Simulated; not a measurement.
# Ag2YIn, HSE06 with spin-orbit coupling: a self-consistent calculation at fixed positions

Program: an electronic-structure code (development build), plane waves with its own PAW datasets. The cell is strained, with displaced atoms. It was generated, and needn't be a real material.

## Input

Lengths are in Å, energies in eV and positions fractional. Keys for the starting density, mixing and convergence are left out.

```yaml
crystal:
  lattice:
    - [-0.151345, 3.545003, 3.456175]
    - [3.361957, -0.087818, 3.392648]
    - [3.299201, 3.41872, -0.025062]
  atoms:
    - { symbol: Ag, position: [0.250306, 0.270627, 0.164645] }
    - { symbol: Ag, position: [0.714332, 0.857514, 0.701738] }
    - { symbol: "Y", position: [0.503132, 0.508394, 0.498893] }
    - { symbol: In, position: [0.954716, 0.03334, 0.992923] }
kpoints:
  mp_grid: { grid: [3, 3, 3], shift: [0, 0, 0] }
magnetization:
  noncollinear: true
  spin_orbit: true
scf:
  occupations: { method: cold, width: 0.1061 }
hamiltonian:
  pseudopotentials: { kind: paw_fr }
  xc: hse06
basis:
  ecutwfc: 420
```

## Result

The hybrid ran on the mesh above. Its free energy and density were then corrected to a 5×5×5 mesh, by adding the change that a PBE run showed between the two meshes.

- Free energy: -24636.6224 eV per cell, -6159.1556 eV per atom (its zero depends on the PAW datasets)
- Valence electrons: 62
- k-points at the start of the run: 14
- Spin: spinor wavefunctions, with every site's spin moment under 0.01 μB

Electrons near each atom are the smooth valence density's integral over a sphere (radii in Å: Ag 1.40, Y 1.40, In 1.40). The spheres may overlap, only waves up to 11 Å⁻¹ are summed, and the values aren't ionic charges.

| Atom | Electrons |
|---|---|
| Ag 1 | 18.23 |
| Ag 2 | 18.25 |
| Y 3 | 8.93 |
| In 4 | 11.55 |

Long-wave Fourier components of the smooth valence density, as the integral over the cell of the density times exp(-iG·r), in electrons:

| h k l | d, Å | Re | Im |
|---|---|---|---|
| 1 0 0 | 4.120 | -1.31 | 2.44 |
| 0 1 0 | 4.020 | 9.72 | -4.78 |
| 0 0 1 | 3.927 | 5.64 | 1.79 |
| 1 1 1 | 3.886 | -5.55 | 0.51 |
| 1 0 1 | 3.521 | -9.86 | -11.6 |
| 1 1 0 | 3.436 | -11.7 | 8.07 |
| 0 1 1 | 3.401 | -11.2 | -2.08 |
| 1 -1 0 | 2.525 | 27.3 | 13.1 |
| 2 1 1 | 2.471 | 30.2 | 7.09 |
| 1 0 -1 | 2.448 | 29.6 | -4.94 |
| 0 1 -1 | 2.447 | 24.0 | -17.1 |
| 1 2 1 | 2.387 | 26.6 | -5.75 |
| 1 1 2 | 2.374 | 25.8 | 10.6 |
| 2 0 1 | 2.160 | 2.58 | 4.36 |

This state isn't known to be the ground state.
